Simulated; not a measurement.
# Na2O8V2Ca2, r2SCAN: a self-consistent calculation at fixed positions

Program: an electronic-structure code (development build), plane waves with its own PAW datasets. The cell is strained, with displaced atoms. It was generated, and needn't be a real material.

## Input

Lengths are in Å, energies in eV and positions fractional. Keys for the starting density, mixing and convergence are left out.

```yaml
crystal:
  lattice:
    - [3.02390046, 4.86138311, 0.00878043]
    - [3.02965602, -4.86502737, -0.02471623]
    - [0.01937315, -0.02578392, -7.23467978]
  atoms:
    - { symbol: Na, position: [0.50720814, 0.49059809, 0.99938459] }
    - { symbol: Na, position: [0.49993975, 0.50560468, 0.50020363] }
    - { symbol: O, position: [0.25056026, 0.74543261, 0.43803124] }
    - { symbol: O, position: [0.74851977, 0.23620217, 0.94031749] }
    - { symbol: O, position: [0.73647335, 0.24134902, 0.55903159] }
    - { symbol: O, position: [0.25341322, 0.76293946, 0.0672285] }
    - { symbol: O, position: [0.71153624, 0.83002913, 0.75164996] }
    - { symbol: O, position: [0.31539984, 0.20119653, 0.25671707] }
    - { symbol: O, position: [0.83693161, 0.71878971, 0.2559592] }
    - { symbol: O, position: [0.19370565, 0.31000476, 0.76327016] }
    - { symbol: V, position: [0.85690326, 0.15676289, 0.75435969] }
    - { symbol: V, position: [0.15692722, 0.8656217, 0.24506133] }
    - { symbol: Ca, position: [0.18857716, 0.84774822, 0.75523385] }
    - { symbol: Ca, position: [0.82062686, 0.1476748, 0.25108607] }
kpoints:
  mp_grid: { grid: [4, 4, 3], shift: [0.0, 0.0, 0.0] }
magnetization:
  spin_polarized: false
scf:
  occupations: { method: tetrahedron }
  lower_state_search: "off"
hamiltonian:
  pseudopotentials: { kind: paw }
  xc: r2scan
basis:
  ecutwfc: 500
```

## Result

- Free energy: -17019.5350 eV per cell, -1215.6811 eV per atom (its zero depends on the PAW datasets)
- Valence electrons: 112
- k-points at the start of the run: 26
- Spin: not polarised

Electrons near each atom are the smooth valence density's integral over a sphere (radii in Å: Na 1.40, O 0.95, V 1.40, Ca 1.40). The spheres may overlap, only waves up to 11 Å⁻¹ are summed, and the values aren't ionic charges.

| Atom | Electrons |
|---|---|
| Na 1 | 8.30 |
| Na 2 | 8.30 |
| O 3 | 5.70 |
| O 4 | 5.80 |
| O 5 | 5.71 |
| O 6 | 5.82 |
| O 7 | 5.74 |
| O 8 | 5.71 |
| O 9 | 5.79 |
| O 10 | 5.71 |
| V 11 | 15.20 |
| V 12 | 15.40 |
| Ca 13 | 8.29 |
| Ca 14 | 8.32 |

Long-wave Fourier components of the smooth valence density, as its integral over the cell times exp(-iG·r), in electrons:

| h k l | d, Å | Re | Im |
|---|---|---|---|
| 0 0 1 | 7.234 | 0.82 | -0.35 |
| 0 1 0 | 5.142 | 8.55 | -1.15 |
| 1 0 0 | 5.137 | 3.50 | -0.61 |
| 1 -1 0 | 4.863 | -3.63 | -0.18 |
| 0 1 1 | 4.208 | 13.8 | -2.01 |
| 1 0 1 | 4.190 | -11.0 | -0.12 |
| 1 0 -1 | 4.187 | 12.6 | -0.28 |
| 0 1 -1 | 4.175 | -11.8 | 0.20 |
| 1 -1 -1 | 4.049 | 21.0 | 0.10 |
| 1 -1 1 | 4.023 | -21.1 | -1.30 |
| 0 0 2 | 3.617 | -22.2 | 2.04 |
| 1 1 0 | 3.027 | 41.1 | 1.94 |
| 0 1 2 | 2.970 | -28.8 | -0.19 |
| 1 0 2 | 2.959 | -28.7 | 2.01 |

This state isn't known to be the ground state.
